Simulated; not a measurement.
# SrGaHSi, PBE: a self-consistent calculation at fixed positions

Program: an electronic-structure code (development build), plane waves with its own PAW datasets. The cell matches entry 4124020 of the Crystallography Open Database, at 0.996 times its volume per atom.

## Input

Lengths are in Å, energies in eV and positions fractional. Keys for the starting density, mixing and convergence are left out.

```yaml
crystal:
  lattice:
    - [2.091342, 3.62231, 0.0]
    - [-2.091342, 3.62231, 0.0]
    - [0.0, 0.0, 4.996032]
  atoms:
    - { symbol: Sr, position: [0.0, 0.0, 0.0] }
    - { symbol: Ga, position: [0.6667, 0.6666, 0.5494] }
    - { symbol: H, position: [0.6667, 0.6666, 0.9031] }
    - { symbol: Si, position: [0.3333, 0.3334, 0.4444] }
kpoints:
  mp_grid: { grid: [5, 5, 4], shift: [0.0, 0.0, 0.5] }
magnetization:
  spin_polarized: false
scf:
  occupations: { method: fermi_dirac }
  lower_state_search: "off"
hamiltonian:
  pseudopotentials: { kind: paw }
  xc: pbe
basis:
  ecutwfc: 420
```

## Result

- Free energy: -7980.5511 eV per cell, -1995.1378 eV per atom (its zero depends on the PAW datasets)
- Energy extrapolated to zero smearing: -7980.5500 eV per cell
- Valence electrons: 28
- k-points at the start of the run: 30
- Spin: not polarised

Electrons near each atom are the smooth valence density's integral over a sphere (radii in Å: Sr 1.40, Ga 1.40, H 0.66, Si 1.40). The spheres may overlap, only waves up to 11 Å⁻¹ are summed, and the values aren't ionic charges.

| Atom | Electrons |
|---|---|
| Sr 1 | 8.04 |
| Ga 2 | 12.26 |
| H 3 | 0.68 |
| Si 4 | 3.34 |

Long-wave Fourier components of the smooth valence density, as its integral over the cell times exp(-iG·r), in electrons:

| h k l | d, Å | Re | Im |
|---|---|---|---|
| 0 0 1 | 4.996 | -5.16 | 3.01 |
| 0 1 0 | 3.622 | -0.69 | 7.81 |
| 1 1 0 | 3.622 | -0.68 | -7.81 |
| 1 0 0 | 3.622 | -0.68 | 7.81 |
| 0 1 1 | 2.933 | 5.89 | -7.45 |
| 0 1 -1 | 2.933 | 12.0 | -4.68 |
| 1 1 1 | 2.933 | 12.0 | 4.69 |
| 1 1 -1 | 2.933 | 5.88 | 7.45 |
| 1 0 1 | 2.933 | 5.88 | -7.45 |
| 1 0 -1 | 2.933 | 12.0 | -4.69 |
| 0 0 2 | 2.498 | 10.8 | -3.85 |
| 1 2 0 | 2.091 | 10.3 | 0.00 |
| 1 -1 0 | 2.091 | 10.3 | 0.00 |
| 2 1 0 | 2.091 | 10.3 | 0.00 |

This state isn't known to be the ground state.
